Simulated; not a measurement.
# Sb2Te4Sn, r2SCAN: a self-consistent calculation at fixed positions

Program: an electronic-structure code (development build), plane waves with its own PAW datasets. The cell is a known structure type with other elements put in, at an estimated volume, with no exact symmetry. It was generated, and needn't be a real material.

## Input

Lengths are in Å, energies in eV and positions fractional. Keys for the starting density, mixing and convergence are left out.

```yaml
crystal:
  lattice:
    - [4.22764234, 0.14377495, 0.03924715]
    - [-1.98930816, 3.75150388, -0.04438222]
    - [-1.9457432, 1.11037465, 13.97917525]
  atoms:
    - { symbol: Sb, position: [0.465773, 0.662261, 0.290645] }
    - { symbol: Sb, position: [0.581051, 0.417924, 0.70588] }
    - { symbol: Te, position: [0.131411, 0.839534, 0.448832] }
    - { symbol: Te, position: [0.789499, 0.124327, 0.562249] }
    - { symbol: Sn, position: [0.02681, 0.013217, 0.00074] }
    - { symbol: Te, position: [0.264513, 0.667089, 0.852167] }
    - { symbol: Te, position: [0.742207, 0.283727, 0.140437] }
kpoints:
  mp_grid: { grid: [5, 5, 2], shift: [0.0, 0.0, 0.0] }
magnetization:
  spin_polarized: false
scf:
  occupations: { method: fermi_dirac }
  lower_state_search: "off"
hamiltonian:
  pseudopotentials: { kind: paw }
  xc: r2scan
basis:
  ecutwfc: 500
```

## Result

- Free energy: -47015.3995 eV per cell, -6716.4856 eV per atom (its zero depends on the PAW datasets)
- Energy extrapolated to zero smearing: -47015.3534 eV per cell
- Valence electrons: 108
- k-points at the start of the run: 26
- Spin: not polarised

Electrons near each atom are the smooth valence density's integral over a sphere (radii in Å: Sb 1.40, Te 1.40, Sn 1.40). The spheres may overlap, only waves up to 11 Å⁻¹ are summed, and the values aren't ionic charges.

| Atom | Electrons |
|---|---|
| Sb 1 | 12.85 |
| Sb 2 | 12.89 |
| Te 3 | 14.05 |
| Te 4 | 14.08 |
| Sn 5 | 12.03 |
| Te 6 | 14.03 |
| Te 7 | 14.04 |

Long-wave Fourier components of the smooth valence density, as the integral over the cell of the density times exp(-iG·r), in electrons:

| h k l | d, Å | Re | Im |
|---|---|---|---|
| 0 0 1 | 14.004 | -4.01 | 1.31 |
| 0 0 2 | 7.002 | 4.12 | -2.39 |
| 0 0 3 | 4.668 | -7.19 | 0.04 |
| 0 1 0 | 3.806 | 1.00 | 3.27 |
| 1 0 0 | 3.790 | -1.03 | 3.84 |
| 0 1 1 | 3.746 | -1.03 | -9.31 |
| 1 0 -1 | 3.735 | 0.10 | -3.47 |
| 0 1 -1 | 3.603 | -7.36 | 0.50 |
| 1 0 1 | 3.587 | 7.37 | -4.73 |
| 1 -1 -1 | 3.573 | -0.75 | 0.83 |
| 1 -1 0 | 3.555 | -9.55 | 2.37 |
| 0 0 4 | 3.501 | 2.85 | -1.90 |
| 0 1 2 | 3.457 | -3.59 | -5.50 |
| 1 0 -2 | 3.451 | -3.21 | -3.57 |

This state isn't known to be the ground state.
